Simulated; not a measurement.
# Zn2Al2Se4, a composed functional: a self-consistent calculation at fixed positions

Program: an electronic-structure code (development build), plane waves with its own PAW datasets. The cell is a known structure type with other elements put in, at an estimated volume, with no exact symmetry. It was generated, and needn't be a real material.

## Input

Lengths are in Å, energies in eV and positions fractional. Keys for the starting density, mixing and convergence are left out.

```yaml
crystal:
  lattice:
    - [0.02475633, 5.71929709, 0.02433391]
    - [5.71392121, 0.02475633, -0.03143433]
    - [2.89765527, 2.85010726, -5.12758403]
  atoms:
    - { symbol: Zn, position: [0.950285, 0.007448, 0.026642] }
    - { symbol: Zn, position: [0.738528, 0.192225, 0.490581] }
    - { symbol: Al, position: [0.514982, 0.50531, 0.990389] }
    - { symbol: Al, position: [0.240044, 0.698029, 0.518399] }
    - { symbol: Se, position: [0.353315, 0.419654, 0.737537] }
    - { symbol: Se, position: [0.581328, 0.10404, 0.249548] }
    - { symbol: Se, position: [0.862026, 0.828536, 0.797949] }
    - { symbol: Se, position: [0.139923, 0.678796, 0.232138] }
kpoints:
  mp_grid: { grid: [4, 4, 4], shift: [0.5, 0.5, 0.5] }
magnetization:
  spin_polarized: false
scf:
  occupations: { method: cold, width: 0.012 }
  lower_state_search: "off"
hamiltonian:
  pseudopotentials: { kind: paw }
  xc:
    exchange: { pbe: { weight: 1.0, kappa: 0.729, mu: 0.208 } }
    correlation: pbe
basis:
  ecutwfc: 420
```

## Result

- Free energy: -29544.7407 eV per cell, -3693.0926 eV per atom (its zero depends on the PAW datasets)
- Energy extrapolated to zero smearing: -29544.7406 eV per cell
- Valence electrons: 94
- k-points at the start of the run: 32
- Spin: not polarised

Electrons near each atom are the smooth valence density's integral over a sphere (radii in Å: Zn 1.40, Al 1.40, Se 1.40). The spheres may overlap, only waves up to 11 Å⁻¹ are summed, and the values aren't ionic charges.

| Atom | Electrons |
|---|---|
| Zn 1 | 11.60 |
| Zn 2 | 11.18 |
| Al 3 | 2.49 |
| Al 4 | 3.10 |
| Se 5 | 15.42 |
| Se 6 | 15.41 |
| Se 7 | 15.35 |
| Se 8 | 15.24 |

Long-wave Fourier components of the smooth valence density, as its integral over the cell times exp(-iG·r), in electrons:

| h k l | d, Å | Re | Im |
|---|---|---|---|
| 0 0 1 | 5.124 | 4.43 | -2.62 |
| 0 1 1 | 5.014 | 5.89 | 0.32 |
| 1 0 0 | 5.012 | 4.97 | 7.65 |
| 1 0 1 | 4.976 | 11.3 | -0.86 |
| 0 1 0 | 4.967 | 11.2 | 0.91 |
| 1 1 1 | 4.060 | -0.62 | -3.07 |
| 1 -1 0 | 4.024 | -1.11 | 4.01 |
| 1 -1 -1 | 3.186 | 24.7 | -43.2 |
| 1 1 2 | 3.185 | 17.0 | -39.8 |
| 1 1 0 | 3.179 | 15.1 | 48.4 |
| 1 -1 1 | 3.144 | 12.5 | 40.7 |
| 0 1 2 | 2.946 | 8.13 | -10.3 |
| 1 0 -1 | 2.944 | 12.6 | -4.47 |
| 1 0 2 | 2.921 | 1.78 | 15.6 |

This state isn't known to be the ground state.
